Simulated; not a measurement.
# CrKP2S7, r2SCAN +U: a self-consistent calculation at fixed positions

Program: an electronic-structure code (development build), plane waves with its own PAW datasets. The cell is a slab in vacuum. It was generated, and needn't be a real material.

## Input

Lengths are in Å, energies in eV and positions fractional. Keys for the starting density, mixing and convergence are left out.

```yaml
crystal:
  lattice:
    - [8.621941, 0.0, 0.0]
    - [0.922738, 6.334874, 0.0]
    - [0.0, 0.0, 20.33083324]
  atoms:
    - { symbol: Cr, position: [0.257585, 0.998553, 0.49756254] }
    - { symbol: K, position: [0.757505, 0.486924, 0.543327] }
    - { symbol: P, position: [0.964468, 0.91742, 0.42864612] }
    - { symbol: P, position: [0.544347, 0.083674, 0.42841255] }
    - { symbol: S, position: [0.395995, 0.761912, 0.58191581] }
    - { symbol: S, position: [0.108244, 0.224583, 0.57728276] }
    - { symbol: S, position: [0.431547, 0.822868, 0.41808419] }
    - { symbol: S, position: [0.059925, 0.18343, 0.41874748] }
    - { symbol: S, position: [0.101076, 0.714962, 0.48345226] }
    - { symbol: S, position: [0.404356, 0.293083, 0.48717516] }
    - { symbol: S, position: [0.747109, 0.997357, 0.48852917] }
kpoints:
  mp_grid: { grid: [2, 3, 1], shift: [0.5, 0.0, 0.0] }
magnetization:
  spin_polarized: true
scf:
  occupations: { method: fermi_dirac }
hamiltonian:
  pseudopotentials: { kind: paw }
  xc: r2scan
  hubbard:
    projectors: all-electron-ortho-atomic
    sites: [{ species: Cr, l: d, u_eff: 3.5 }]
efield:
  axis: 3
  dipole_correction: true
basis:
  ecutwfc: 500
```

## Result

- Free energy: -12784.1232 eV per cell, -1162.1930 eV per atom (its zero depends on the PAW datasets)
- Energy extrapolated to zero smearing: -12784.0672 eV per cell
- Valence electrons: 75
- k-points at the start of the run: 3
- Spin: collinear
- Total spin moment of the cell: about 0.8 μB

Electrons near each atom are the smooth valence density's integral over a sphere (radii in Å: Cr 1.40, K 1.40, P 1.39, S 1.32). The spheres may overlap, only waves up to 11 Å⁻¹ are summed, and the values aren't ionic charges. The spin moments are the program's own, from other spheres that don't overlap.

| Atom | Electrons | Spin moment, μB |
|---|---|---|
| Cr 1 | 13.28 | -3.01 |
| K 2 | 7.79 | 0.00 |
| P 3 | 5.16 | 0.09 |
| P 4 | 5.03 | 0.09 |
| S 5 | 4.98 | 0.81 |
| S 6 | 5.01 | 0.76 |
| S 7 | 5.41 | 0.16 |
| S 8 | 5.42 | 0.16 |
| S 9 | 5.51 | 0.13 |
| S 10 | 5.41 | 0.16 |
| S 11 | 5.42 | 0.13 |

Eigenvalues of the Hubbard occupation matrices (spin up; spin down):

- Cr 1 3d: 0.05 0.06 0.06 0.20 0.23; 0.48 0.57 0.96 0.98 0.99

Long-wave Fourier components of the smooth valence density, as its integral over the cell times exp(-iG·r), in electrons:

| h k l | d, Å | Re | Im |
|---|---|---|---|
| 0 0 1 | 20.331 | -69.3 | -3.71 |
| 0 0 2 | 10.165 | 54.4 | 6.12 |
| 1 0 0 | 8.532 | -0.39 | -14.9 |
| 1 0 1 | 7.867 | -0.05 | 13.6 |
| 1 0 -1 | 7.867 | 0.74 | 14.0 |
| 0 0 3 | 6.777 | -35.4 | -6.58 |
| 1 0 2 | 6.535 | 0.92 | -10.7 |
| 1 0 -2 | 6.535 | -1.41 | -11.2 |
| 0 1 0 | 6.335 | 19.7 | -0.42 |
| 0 1 1 | 6.048 | -18.2 | -6.16 |
| 0 1 -1 | 6.048 | -18.4 | 7.10 |
| 1 1 0 | 5.478 | 0.45 | -18.3 |
| 0 1 2 | 5.376 | 14.5 | 10.9 |
| 0 1 -2 | 5.376 | 15.0 | -12.1 |

This state isn't known to be the ground state.
